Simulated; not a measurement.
# Cd6Er2, PBE +U: a self-consistent calculation at fixed positions

Program: an electronic-structure code (development build), plane waves with its own PAW datasets. The cell is a known structure type with other elements put in, at an estimated volume. It was generated, and needn't be a real material.

## Input

Lengths are in Å, energies in eV and positions fractional. Keys for the starting density, mixing and convergence are left out.

```yaml
crystal:
  lattice:
    - [3.57100316, 5.25997736, 0.0]
    - [3.57100316, -5.25997736, 0.0]
    - [0.0, 0.0, -4.77234058]
  atoms:
    - { symbol: Cd, position: [0.3079, 0.1179, 0.75] }
    - { symbol: Cd, position: [0.6921, 0.8821, 0.25] }
    - { symbol: Cd, position: [0.1179, 0.3079, 0.25] }
    - { symbol: Cd, position: [0.8821, 0.6921, 0.75] }
    - { symbol: Er, position: [0.3679, 0.6321, 0.75], spin: 3.0 }
    - { symbol: Er, position: [0.6321, 0.3679, 0.25], spin: -3.0 }
    - { symbol: Cd, position: [0.8249, 0.1751, 0.75] }
    - { symbol: Cd, position: [0.1751, 0.8249, 0.25] }
kpoints:
  mp_grid: { grid: [3, 3, 4], shift: [0.0, 0.0, 0.0] }
magnetization:
  spin_polarized: true
scf:
  occupations: { method: gaussian, width: 0.0548 }
hamiltonian:
  pseudopotentials: { kind: paw }
  xc: pbe
  hubbard:
    projectors: all-electron-ortho-atomic
    sites: [{ species: Er, l: f, u_eff: 4.13 }]
basis:
  ecutwfc: 420
```

## Result

- Free energy: -73701.9217 eV per cell, -9212.7402 eV per atom (its zero depends on the PAW datasets)
- Energy extrapolated to zero smearing: -73701.9104 eV per cell
- Valence electrons: 164
- k-points at the start of the run: 19 (the crystal's symmetry wasn't imposed)
- Spin: collinear
- Total spin moment of the cell: about -0.1 μB

Electrons near each atom are the smooth valence density's integral over a sphere (radii in Å: Cd 1.40, Er 1.40). The spheres may overlap, only waves up to 11 Å⁻¹ are summed, and the values aren't ionic charges. The spin moments are the program's own, from other spheres that don't overlap.

| Atom | Electrons | Spin moment, μB |
|---|---|---|
| Cd 1 | 18.84 | 0.00 |
| Cd 2 | 18.84 | 0.00 |
| Cd 3 | 18.84 | 0.00 |
| Cd 4 | 18.84 | 0.00 |
| Er 5 | 19.88 | 2.72 |
| Er 6 | 19.88 | -2.72 |
| Cd 7 | 18.81 | 0.00 |
| Cd 8 | 18.81 | 0.00 |

Long-wave Fourier components of the smooth valence density, as its integral over the cell times exp(-iG·r), in electrons:

| h k l | d, Å | Re | Im |
|---|---|---|---|
| 0 1 0 | 5.909 | 3.73 | 0.00 |
| 1 0 0 | 5.909 | 3.73 | 0.00 |
| 1 -1 0 | 5.260 | 1.81 | 0.00 |
| 0 1 1 | 3.713 | -4.76 | 0.00 |
| 0 1 -1 | 3.713 | 4.76 | -0.01 |
| 1 0 1 | 3.713 | 4.76 | 0.00 |
| 1 0 -1 | 3.713 | -4.75 | 0.00 |
| 1 1 0 | 3.571 | 8.40 | 0.00 |
| 1 -1 1 | 3.534 | -0.27 | 0.00 |
| 1 -1 -1 | 3.534 | 0.26 | 0.00 |
| 1 -2 0 | 3.148 | -6.72 | 0.01 |
| 2 -1 0 | 3.148 | -6.72 | 0.01 |
| 0 2 0 | 2.954 | -35.8 | 0.00 |
| 2 0 0 | 2.954 | -35.8 | 0.00 |

This state isn't known to be the ground state. An open f shell has many self-consistent states, and a run often ends in a higher one.
